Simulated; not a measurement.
# Al4C3, PBE: a self-consistent calculation at fixed positions

Program: an electronic-structure code (development build), plane waves with its own PAW datasets. The cell matches entry 2310414 of the Crystallography Open Database, at 1.032 times its volume per atom.

## Input

Lengths are in Å, energies in eV and positions fractional. Keys for the starting density, mixing and convergence are left out.

```yaml
crystal:
  lattice:
    - [0.0, -1.715655, 2.894937]
    - [0.657653, -1.584593, -2.894937]
    - [8.609449, 0.0, 0.0]
  atoms:
    - { symbol: Al, position: [0.295, 0.59, 0.115] }
    - { symbol: C, position: [0.219, 0.438, 0.343] }
    - { symbol: Al, position: [0.871, 0.742, 0.387] }
    - { symbol: Al, position: [0.704, 0.408, 0.888] }
    - { symbol: C, position: [0.783, 0.566, 0.651] }
    - { symbol: C, position: [0.0, 0.0, 0.0] }
    - { symbol: Al, position: [0.131, 0.262, 0.607] }
kpoints:
  mp_grid: { grid: [6, 6, 2], shift: [0.0, 0.0, 0.0] }
magnetization:
  spin_polarized: false
scf:
  occupations: { method: fermi_dirac }
  lower_state_search: "off"
hamiltonian:
  pseudopotentials: { kind: paw }
  xc: pbe
basis:
  ecutwfc: 420
```

## Result

- Free energy: -2903.3668 eV per cell, -414.7667 eV per atom (its zero depends on the PAW datasets)
- Energy extrapolated to zero smearing: -2903.3658 eV per cell
- Valence electrons: 24
- k-points at the start of the run: 26
- Spin: not polarised

Electrons near each atom are the smooth valence density's integral over a sphere (radii in Å: Al 1.40, C 1.06). The spheres may overlap, only waves up to 11 Å⁻¹ are summed, and the values aren't ionic charges.

| Atom | Electrons |
|---|---|
| Al 1 | 2.68 |
| C 2 | 4.10 |
| Al 3 | 2.96 |
| Al 4 | 2.59 |
| C 5 | 4.06 |
| C 6 | 3.87 |
| Al 7 | 2.96 |

Long-wave Fourier components of the smooth valence density, as its integral over the cell times exp(-iG·r), in electrons:

| h k l | d, Å | Re | Im |
|---|---|---|---|
| 0 0 1 | 8.387 | -0.70 | -0.18 |
| 0 0 2 | 4.194 | 1.57 | -0.09 |
| 1 0 0 | 2.895 | 3.76 | -0.02 |
| 0 1 1 | 2.895 | 3.77 | 0.02 |
| 1 -1 0 | 2.895 | 3.76 | 0.02 |
| 0 1 0 | 2.839 | -2.78 | 0.05 |
| 1 0 1 | 2.839 | -2.78 | -0.05 |
| 1 -1 -1 | 2.839 | -2.78 | 0.05 |
| 0 0 3 | 2.796 | 6.99 | 0.31 |
| 1 0 -1 | 2.644 | 4.91 | -0.05 |
| 0 1 2 | 2.644 | 4.91 | 0.05 |
| 1 -1 1 | 2.644 | 4.91 | 0.05 |
| 1 0 2 | 2.522 | 4.88 | 0.12 |
| 0 1 -1 | 2.522 | 4.88 | -0.12 |

This state isn't known to be the ground state.
